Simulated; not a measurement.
# O8Se4, PBE: a self-consistent calculation at fixed positions

Program: an electronic-structure code (development build), plane waves with its own PAW datasets. The cell is a slab in vacuum. It was generated, and needn't be a real material.

## Input

Lengths are in Å, energies in eV and positions fractional. Keys for the starting density, mixing and convergence are left out.

```yaml
crystal:
  lattice:
    - [7.845182, 0.0, 0.0]
    - [0.276362, 4.872358, 0.0]
    - [0.0, 0.0, 12.278634]
  atoms:
    - { symbol: O, position: [0.843155, 0.241638, 0.054259] }
    - { symbol: O, position: [0.347521, 0.704361, 0.313306] }
    - { symbol: O, position: [0.843953, 0.740279, 0.060152] }
    - { symbol: O, position: [0.35141, 0.197078, 0.312341] }
    - { symbol: O, position: [0.97305, 0.459005, 0.22859] }
    - { symbol: O, position: [0.467, 0.475337, 0.137261] }
    - { symbol: O, position: [0.682262, 0.962876, 0.273303] }
    - { symbol: O, position: [0.183239, 0.989507, 0.094095] }
    - { symbol: Se, position: [0.997382, 0.468765, 0.093856] }
    - { symbol: Se, position: [0.508831, 0.438884, 0.277015] }
    - { symbol: Se, position: [0.377145, 0.985206, 0.044965] }
    - { symbol: Se, position: [0.879915, 0.936419, 0.325471] }
kpoints:
  mp_grid: { grid: [3, 4, 1], shift: [0.5, 0.5, 0.0] }
magnetization:
  spin_polarized: false
scf:
  occupations: { method: fermi_dirac }
  lower_state_search: "off"
hamiltonian:
  pseudopotentials: { kind: paw }
  xc: pbe
basis:
  ecutwfc: 420
```

## Result

- Free energy: -26395.0459 eV per cell, -2199.5872 eV per atom (its zero depends on the PAW datasets)
- Energy extrapolated to zero smearing: -26394.8815 eV per cell
- Valence electrons: 112
- k-points at the start of the run: 6
- Spin: not polarised

Electrons near each atom are the smooth valence density's integral over a sphere (radii in Å: O 0.95, Se 1.40). The spheres may overlap, only waves up to 11 Å⁻¹ are summed, and the values aren't ionic charges.

| Atom | Electrons |
|---|---|
| O 1 | 5.49 |
| O 2 | 5.43 |
| O 3 | 5.46 |
| O 4 | 5.43 |
| O 5 | 5.65 |
| O 6 | 5.54 |
| O 7 | 5.57 |
| O 8 | 5.62 |
| Se 9 | 16.45 |
| Se 10 | 15.94 |
| Se 11 | 15.32 |
| Se 12 | 15.18 |

Long-wave Fourier components of the smooth valence density, as its integral over the cell times exp(-iG·r), in electrons:

| h k l | d, Å | Re | Im |
|---|---|---|---|
| 0 0 1 | 12.279 | 33.3 | -76.5 |
| 1 0 0 | 7.833 | -0.13 | 0.90 |
| 1 0 1 | 6.603 | 11.4 | -3.64 |
| 1 0 -1 | 6.603 | 3.79 | -10.3 |
| 0 0 2 | 6.139 | -13.2 | -14.5 |
| 0 1 0 | 4.872 | 0.31 | -1.69 |
| 1 0 2 | 4.832 | 4.26 | -18.8 |
| 1 0 -2 | 4.832 | 18.3 | 2.86 |
| 0 1 1 | 4.529 | -3.90 | 2.41 |
| 0 1 -1 | 4.529 | -0.53 | -8.76 |
| 1 1 0 | 4.247 | -4.18 | 2.43 |
| 0 0 3 | 4.093 | 33.3 | -12.3 |
| 1 -1 0 | 4.036 | 1.49 | -5.80 |
| 1 1 1 | 4.013 | -6.27 | -24.4 |

This state isn't known to be the ground state.
